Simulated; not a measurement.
# Ti2Mn4In8, r2SCAN: a self-consistent calculation at fixed positions

Program: an electronic-structure code (development build), plane waves with its own PAW datasets. The cell is a crystal's, with a point defect. It was generated, and needn't be a real material.

## Input

Lengths are in Å, energies in eV and positions fractional. Keys for the starting density, mixing and convergence are left out.

```yaml
crystal:
  lattice:
    - [0.022096, 5.357704, 5.589553]
    - [5.596892, -0.070449, 5.682098]
    - [5.571974, 5.425331, -0.045531]
  atoms:
    - { symbol: Ti, position: [0.134202, 0.106941, 0.132497] }
    - { symbol: Ti, position: [0.884646, 0.874455, 0.868676] }
    - { symbol: Mn, position: [0.497669, 0.512124, 0.490735] }
    - { symbol: Mn, position: [0.008696, 0.505084, 0.485198] }
    - { symbol: In, position: [0.493958, 0.503366, 0.994601] }
    - { symbol: Mn, position: [0.505186, 0.995751, 0.503646] }
    - { symbol: In, position: [0.253177, 0.264311, 0.269703] }
    - { symbol: In, position: [0.271951, 0.750552, 0.731502] }
    - { symbol: In, position: [0.249299, 0.266869, 0.712369] }
    - { symbol: In, position: [0.74263, 0.291297, 0.7313] }
    - { symbol: In, position: [0.697534, 0.258848, 0.283022] }
    - { symbol: Mn, position: [0.736895, 0.748327, 0.725819] }
    - { symbol: In, position: [0.272321, 0.732961, 0.2515] }
    - { symbol: In, position: [0.73472, 0.73779, 0.286648] }
kpoints:
  mp_grid: { grid: [3, 3, 3], shift: [0.0, 0.0, 0.5] }
magnetization:
  spin_polarized: false
scf:
  occupations: { method: fermi_dirac }
  lower_state_search: "off"
hamiltonian:
  pseudopotentials: { kind: paw }
  xc: r2scan
basis:
  ecutwfc: 500
```

## Result

- Free energy: -65499.5653 eV per cell, -4678.5404 eV per atom (its zero depends on the PAW datasets)
- Energy extrapolated to zero smearing: -65499.2154 eV per cell
- Valence electrons: 188
- k-points at the start of the run: 14
- Spin: not polarised

Electrons near each atom are the smooth valence density's integral over a sphere (radii in Å: Ti 1.40, Mn 1.40, In 1.40). The spheres may overlap, only waves up to 11 Å⁻¹ are summed, and the values aren't ionic charges.

| Atom | Electrons |
|---|---|
| Ti 1 | 10.81 |
| Ti 2 | 10.79 |
| Mn 3 | 14.47 |
| Mn 4 | 14.43 |
| In 5 | 11.74 |
| Mn 6 | 14.44 |
| In 7 | 11.66 |
| In 8 | 11.69 |
| In 9 | 11.57 |
| In 10 | 11.60 |
| In 11 | 11.62 |
| Mn 12 | 14.14 |
| In 13 | 11.72 |
| In 14 | 11.61 |

Long-wave Fourier components of the smooth valence density, as its integral over the cell times exp(-iG·r), in electrons:

| h k l | d, Å | Re | Im |
|---|---|---|---|
| 0 1 0 | 6.481 | -17.3 | 5.82 |
| 0 0 1 | 6.443 | -29.4 | 0.97 |
| 1 1 1 | 6.372 | 20.0 | -1.89 |
| 1 0 0 | 6.339 | -19.8 | 0.10 |
| 1 1 0 | 5.657 | -4.29 | -1.45 |
| 0 1 1 | 5.573 | 0.79 | 1.42 |
| 1 0 1 | 5.426 | -0.53 | -0.51 |
| 1 2 1 | 3.987 | -13.4 | -4.79 |
| 0 1 -1 | 3.965 | 24.0 | -0.62 |
| 1 0 -1 | 3.954 | 25.0 | -4.94 |
| 1 -1 0 | 3.888 | 18.2 | 0.55 |
| 1 1 2 | 3.887 | -19.6 | 3.90 |
| 2 1 1 | 3.868 | -13.0 | 4.68 |
| 1 2 0 | 3.425 | -24.3 | -2.21 |

This state isn't known to be the ground state.
